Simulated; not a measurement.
# Cl4Na2Pd, HSE06: a self-consistent calculation at fixed positions

Program: an electronic-structure code (development build), plane waves with its own PAW datasets. The cell is a known structure type with other elements put in, at an estimated volume. It was generated, and needn't be a real material.

## Input

Lengths are in Å, energies in eV and positions fractional. Keys for the starting density, mixing and convergence are left out.

```yaml
crystal:
  lattice:
    - [6.635675, 0.0, 0.0]
    - [0.0, 6.635675, 0.0]
    - [0.0, 0.0, 3.85311]
  atoms:
    - { symbol: Cl, position: [0.23214, 0.23214, 0.0] }
    - { symbol: Cl, position: [0.76786, 0.23214, 0.0] }
    - { symbol: Cl, position: [0.76786, 0.76786, 0.0] }
    - { symbol: Cl, position: [0.23214, 0.76786, 0.0] }
    - { symbol: Na, position: [0.0, 0.5, 0.5] }
    - { symbol: Na, position: [0.5, 0.0, 0.5] }
    - { symbol: Pd, position: [0.0, 0.0, 0.0] }
kpoints:
  mp_grid: { grid: [2, 2, 3], shift: [0, 0, 0] }
magnetization:
  spin_polarized: false
scf:
  occupations: { method: fermi_dirac }
hamiltonian:
  pseudopotentials: { kind: paw }
  xc: hse06
basis:
  ecutwfc: 420
```

## Result

The hybrid ran on the mesh above. Its free energy and density were then corrected to a 3×3×5 mesh, by adding the change that a PBE run showed between the two meshes.

- Free energy: -14277.9000 eV per cell, -2039.7000 eV per atom (its zero depends on the PAW datasets)
- Valence electrons: 64
- k-points at the start of the run: 6
- Spin: not polarised

Electrons near each atom are the smooth valence density's integral over a sphere (radii in Å: Cl 1.28, Na 1.40, Pd 1.40). The spheres may overlap, only waves up to 11 Å⁻¹ are summed, and the values aren't ionic charges.

| Atom | Electrons |
|---|---|
| Cl 1 | 6.37 |
| Cl 2 | 6.37 |
| Cl 3 | 6.37 |
| Cl 4 | 6.37 |
| Na 5 | 8.14 |
| Na 6 | 8.14 |
| Pd 7 | 17.91 |

Long-wave Fourier components of the smooth valence density, as the integral over the cell of the density times exp(-iG·r), in electrons:

| h k l | d, Å | Re | Im |
|---|---|---|---|
| 0 1 0 | 6.636 | 19.0 | 0.00 |
| 1 0 0 | 6.636 | 19.0 | 0.00 |
| 1 1 0 | 4.692 | -0.20 | 0.00 |
| 1 -1 0 | 4.692 | -0.20 | 0.00 |
| 0 0 1 | 3.853 | 17.7 | 0.00 |
| 0 1 1 | 3.332 | 14.2 | 0.00 |
| 0 1 -1 | 3.332 | 14.2 | 0.00 |
| 1 0 1 | 3.332 | 14.2 | 0.00 |
| 1 0 -1 | 3.332 | 14.2 | 0.00 |
| 0 2 0 | 3.318 | 10.6 | 0.00 |
| 2 0 0 | 3.318 | 10.6 | 0.00 |
| 1 1 1 | 2.978 | 24.8 | 0.00 |
| 1 1 -1 | 2.978 | 24.8 | 0.00 |
| 1 -1 1 | 2.978 | 24.8 | 0.00 |

This state isn't known to be the ground state.
